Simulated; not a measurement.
# NiMn3N, PBE +U with spin-orbit coupling: a self-consistent calculation at fixed positions

Program: an electronic-structure code (development build), plane waves with its own PAW datasets. The cell matches entry 1009044 of the Crystallography Open Database, at 0.973 times its volume per atom.

## Input

Lengths are in Å, energies in eV and positions fractional. Keys for the starting density, mixing and convergence are left out.

```yaml
crystal:
  lattice:
    - [3.849995, 0.0, 0.0]
    - [0.0, 3.849995, 0.0]
    - [0.0, 0.0, 3.849995]
  atoms:
    - { symbol: Ni, position: [0.0, 0.0, 0.0], spin: 2, spin_axis: [0.0, 0.0, 1.0] }
    - { symbol: Mn, position: [0.0, 0.5, 0.5], spin: -4.5, spin_axis: [0.0, 0.0, 1.0] }
    - { symbol: Mn, position: [0.5, 0.0, 0.5], spin: 4.5, spin_axis: [0.0, 0.0, 1.0] }
    - { symbol: Mn, position: [0.5, 0.5, 0.0], spin: -4.5, spin_axis: [0.0, 0.0, 1.0] }
    - { symbol: "N", position: [0.5, 0.5, 0.5] }
kpoints:
  mp_grid: { grid: [5, 5, 5], shift: [0.0, 0.0, 0.0] }
magnetization:
  noncollinear: true
  spin_orbit: true
scf:
  occupations: { method: fermi_dirac }
hamiltonian:
  pseudopotentials: { kind: paw_fr }
  xc: pbe
  hubbard:
    projectors: all-electron-ortho-atomic
    sites: [{ species: Ni, l: d, u_eff: 5.29 }]
basis:
  ecutwfc: 420
```

## Result

- Free energy: -17919.6614 eV per cell, -3583.9323 eV per atom (its zero depends on the PAW datasets)
- Energy extrapolated to zero smearing: -17919.5746 eV per cell
- Valence electrons: 68
- k-points at the start of the run: 27
- Spin: spinor wavefunctions
- Total spin moment of the cell: about (0.0, 0.0, -1.5) μB

Electrons near each atom are the smooth valence density's integral over a sphere (radii in Å: Ni 1.38, Mn 1.40, N 1.02). The spheres may overlap, only waves up to 11 Å⁻¹ are summed, and the values aren't ionic charges. The spin moments are the program's own, under a smooth weight round each atom that overlaps its neighbours', so an atom can show some of a neighbour's spin and they needn't add up to the total.

| Atom | Electrons | Spin moment (x, y, z), μB |
|---|---|---|
| Ni 1 | 17.60 | 0.00, 0.00, 0.71 |
| Mn 2 | 15.03 | 0.00, 0.00, -2.33 |
| Mn 3 | 15.02 | 0.00, 0.00, 2.59 |
| Mn 4 | 15.02 | 0.00, 0.00, -2.38 |
| N 5 | 5.29 | 0.00, 0.00, -0.18 |

Eigenvalues of the Hubbard occupation matrices (spin and orbital together):

- Ni 1 3d: 0.11 0.94 0.95 0.95 0.96 0.96 0.97 0.97 0.98 0.98

Long-wave Fourier components of the smooth valence density, as its integral over the cell times exp(-iG·r), in electrons:

| h k l | d, Å | Re | Im |
|---|---|---|---|
| 0 0 1 | 3.850 | -0.60 | 0.00 |
| 0 1 0 | 3.850 | -0.68 | 0.00 |
| 1 0 0 | 3.850 | -0.60 | 0.00 |
| 0 1 1 | 2.722 | 6.27 | 0.00 |
| 0 1 -1 | 2.722 | 6.27 | 0.00 |
| 1 0 1 | 2.722 | 6.31 | 0.00 |
| 1 0 -1 | 2.722 | 6.31 | 0.00 |
| 1 1 0 | 2.722 | 6.26 | 0.00 |
| 1 -1 0 | 2.722 | 6.26 | 0.00 |
| 1 1 1 | 2.223 | 33.7 | 0.00 |
| 1 1 -1 | 2.223 | 33.7 | 0.00 |
| 1 -1 1 | 2.223 | 33.7 | 0.00 |
| 1 -1 -1 | 2.223 | 33.7 | 0.00 |
| 0 0 2 | 1.925 | 33.8 | 0.00 |

A later search on this cell and these settings reached a state 62 meV per atom lower, so the state above isn't the ground state.
